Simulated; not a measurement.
# HgHf, r2SCANh: a self-consistent calculation at fixed positions

Program: an electronic-structure code (development build), plane waves with its own PAW datasets. The cell is a known structure type with other elements put in, then strained and with its atoms displaced. It was generated, and needn't be a real material.

## Input

Lengths are in Å, energies in eV and positions fractional. Keys for the starting density, mixing and convergence are left out.

```yaml
crystal:
  lattice:
    - [3.248144, -0.006549, 0.001208]
    - [-0.006549, 3.25378, -0.003829]
    - [0.001601, -0.005074, 4.298825]
  atoms:
    - { symbol: Hg, position: [0.95023, 0.98617, 0.027195] }
    - { symbol: Hf, position: [0.550398, 0.421056, 0.52278] }
kpoints:
  mp_grid: { grid: [4, 4, 3], shift: [0, 0, 0] }
magnetization:
  spin_polarized: false
scf:
  occupations: { method: fermi_dirac, width: 0.0945 }
hamiltonian:
  pseudopotentials: { kind: paw }
  xc: r2scanh
basis:
  ecutwfc: 500
```

## Result

The hybrid ran on the mesh above. Its free energy and density were then corrected to a 6×6×4 mesh, by adding the change that an r2SCAN run showed between the two meshes.

- Free energy: -29557.8713 eV per cell, -14778.9357 eV per atom (its zero depends on the PAW datasets)
- Valence electrons: 46
- k-points at the start of the run: 26
- Spin: not polarised

Electrons near each atom are the smooth valence density's integral over a sphere (radii in Å: Hg 1.40, Hf 1.40). The spheres may overlap, only waves up to 11 Å⁻¹ are summed, and the values aren't ionic charges.

| Atom | Electrons |
|---|---|
| Hg 1 | 18.75 |
| Hf 2 | 23.76 |

Long-wave Fourier components of the smooth valence density, as its integral over the cell times exp(-iG·r), in electrons:

| h k l | d, Å | Re | Im |
|---|---|---|---|
| 0 0 1 | 4.299 | -5.23 | 0.31 |
| 0 1 0 | 3.254 | -2.63 | -7.50 |
| 1 0 0 | 3.248 | -4.50 | 9.80 |
| 0 1 -1 | 2.597 | 23.0 | 12.1 |
| 1 0 1 | 2.592 | 24.7 | -5.36 |
| 0 1 1 | 2.591 | 25.4 | 4.45 |
| 1 0 -1 | 2.591 | 24.9 | 2.37 |
| 1 -1 0 | 2.303 | 18.8 | -8.00 |
| 1 1 0 | 2.294 | 22.3 | 6.14 |
| 0 0 2 | 2.149 | 20.8 | -6.62 |
| 1 -1 1 | 2.032 | 0.72 | 10.6 |
| 1 -1 -1 | 2.029 | -2.45 | 10.7 |
| 1 1 -1 | 2.025 | -5.09 | 0.33 |
| 1 1 1 | 2.023 | -4.68 | 1.33 |

This state isn't known to be the ground state.
